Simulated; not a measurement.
# AuCrS2Al3P3, r2SCAN +U: a self-consistent calculation at fixed positions

Program: an electronic-structure code (development build), plane waves with its own PAW datasets. The cell is a stack of two films. It was generated, and needn't be a real material.

## Input

Lengths are in Å, energies in eV and positions fractional. Keys for the starting density, mixing and convergence are left out.

```yaml
crystal:
  lattice:
    - [3.708502, 0.088242, 0.003087]
    - [0.800123, -3.4208, 0.05754]
    - [0.013551, -0.266341, 16.168784]
  atoms:
    - { symbol: Au, position: [0.664199, 0.139924, 0.222209] }
    - { symbol: Cr, position: [0.317294, 0.82734, 0.03211] }
    - { symbol: S, position: [0.658746, 0.14636, 0.340314] }
    - { symbol: S, position: [0.666118, 0.14416, 0.098146] }
    - { symbol: Al, position: [0.096236, 0.353461, 0.531884] }
    - { symbol: Al, position: [0.609388, 0.84451, 0.730738] }
    - { symbol: Al, position: [0.10245, 0.351858, 0.933085] }
    - { symbol: P, position: [0.088652, 0.856533, 0.435278] }
    - { symbol: P, position: [0.608281, 0.337317, 0.633764] }
    - { symbol: P, position: [0.0952, 0.855593, 0.827712] }
kpoints:
  mp_grid: { grid: [5, 5, 2], shift: [0.0, 0.5, 0.0] }
magnetization:
  spin_polarized: true
scf:
  occupations: { method: fermi_dirac }
hamiltonian:
  pseudopotentials: { kind: paw }
  xc: r2scan
  hubbard:
    projectors: all-electron-ortho-atomic
    sites: [{ species: Cr, l: d, u_eff: 5.22 }]
basis:
  ecutwfc: 500
```

## Result

- Free energy: -22252.1876 eV per cell, -2225.2188 eV per atom (its zero depends on the PAW datasets)
- Energy extrapolated to zero smearing: -22252.1309 eV per cell
- Valence electrons: 69
- k-points at the start of the run: 26
- Spin: collinear
- Total spin moment of the cell: about 4.5 μB

Electrons near each atom are the smooth valence density's integral over a sphere (radii in Å: Au 1.40, Cr 1.40, S 1.32, Al 1.40, P 1.39). The spheres may overlap, only waves up to 11 Å⁻¹ are summed, and the values aren't ionic charges. The spin moments are the program's own, from other spheres that don't overlap.

| Atom | Electrons | Spin moment, μB |
|---|---|---|
| Au 1 | 18.71 | -0.01 |
| Cr 2 | 13.34 | 3.47 |
| S 3 | 6.06 | 0.06 |
| S 4 | 6.02 | -0.12 |
| Al 5 | 2.19 | 0.01 |
| Al 6 | 2.23 | 0.00 |
| Al 7 | 2.13 | -0.05 |
| P 8 | 4.51 | 0.10 |
| P 9 | 4.70 | 0.01 |
| P 10 | 4.65 | -0.01 |

Eigenvalues of the Hubbard occupation matrices (spin up; spin down):

- Cr 2 3d: 0.77 0.94 0.98 0.98 0.98; 0.02 0.03 0.04 0.06 0.15

Long-wave Fourier components of the smooth valence density, as its integral over the cell times exp(-iG·r), in electrons:

| h k l | d, Å | Re | Im |
|---|---|---|---|
| 0 0 1 | 16.162 | 12.4 | -18.9 |
| 0 0 2 | 8.081 | -3.53 | -8.68 |
| 0 0 3 | 5.387 | 3.00 | 1.34 |
| 0 0 4 | 4.040 | 10.7 | -2.44 |
| 1 0 0 | 3.631 | -11.8 | 6.07 |
| 1 0 -1 | 3.547 | -18.0 | -16.5 |
| 1 0 1 | 3.539 | 7.29 | 2.30 |
| 0 1 0 | 3.438 | 18.1 | -5.03 |
| 0 1 1 | 3.385 | -4.27 | -4.84 |
| 0 1 -1 | 3.340 | 17.9 | 18.4 |
| 1 0 -2 | 3.319 | 0.35 | -28.9 |
| 1 0 2 | 3.305 | 8.33 | -11.5 |
| 0 0 5 | 3.232 | 13.4 | -17.8 |
| 0 1 2 | 3.201 | -7.90 | 14.2 |

This state isn't known to be the ground state.
